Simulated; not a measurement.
# HAl2Sr, PBE: a self-consistent calculation at fixed positions

Program: an electronic-structure code (development build), plane waves with its own PAW datasets. The cell is a crystal's, with a point defect. It was generated, and needn't be a real material.

## Input

Lengths are in Å, energies in eV and positions fractional. Keys for the starting density, mixing and convergence are left out.

```yaml
crystal:
  lattice:
    - [2.26604, 3.843256, -0.014705]
    - [-2.215985, 3.814357, -0.011713]
    - [-0.003121, -0.015913, 4.702789]
  atoms:
    - { symbol: H, position: [0.68907, 0.618991, 0.914047] }
    - { symbol: Al, position: [0.344003, 0.333367, 0.45693] }
    - { symbol: Al, position: [0.650892, 0.651829, 0.522985] }
    - { symbol: Sr, position: [0.003496, 0.000214, 0.006425] }
kpoints:
  mp_grid: { grid: [5, 5, 4], shift: [0.5, 0.5, 0.5] }
magnetization:
  spin_polarized: false
scf:
  occupations: { method: fermi_dirac }
  lower_state_search: "off"
hamiltonian:
  pseudopotentials: { kind: paw }
  xc: pbe
basis:
  ecutwfc: 420
```

## Result

- Free energy: -4635.7362 eV per cell, -1158.9341 eV per atom (its zero depends on the PAW datasets)
- Energy extrapolated to zero smearing: -4635.7067 eV per cell
- Valence electrons: 17
- k-points at the start of the run: 50
- Spin: not polarised

Electrons near each atom are the smooth valence density's integral over a sphere (radii in Å: H 0.66, Al 1.40, Sr 1.40). The spheres may overlap, only waves up to 11 Å⁻¹ are summed, and the values aren't ionic charges.

| Atom | Electrons |
|---|---|
| H 1 | 0.63 |
| Al 2 | 2.11 |
| Al 3 | 2.17 |
| Sr 4 | 8.05 |

Long-wave Fourier components of the smooth valence density, as its integral over the cell times exp(-iG·r), in electrons:

| h k l | d, Å | Re | Im |
|---|---|---|---|
| 0 0 1 | 4.703 | 4.53 | -0.04 |
| 1 0 0 | 3.890 | 4.36 | 0.59 |
| 0 1 0 | 3.846 | 4.11 | 0.46 |
| 1 1 0 | 3.829 | 4.79 | -0.93 |
| 1 0 -1 | 3.004 | 5.49 | 0.76 |
| 1 0 1 | 2.991 | 4.40 | 0.16 |
| 0 1 -1 | 2.981 | 5.05 | 0.84 |
| 1 1 -1 | 2.979 | 4.15 | -0.35 |
| 0 1 1 | 2.974 | 4.18 | -0.02 |
| 1 1 1 | 2.959 | 5.14 | -0.91 |
| 0 0 2 | 2.351 | 3.74 | 0.37 |
| 1 -1 0 | 2.241 | 3.35 | -0.30 |
| 2 1 0 | 2.230 | 3.30 | -0.14 |
| 1 2 0 | 2.206 | 3.12 | 0.14 |

This state isn't known to be the ground state.
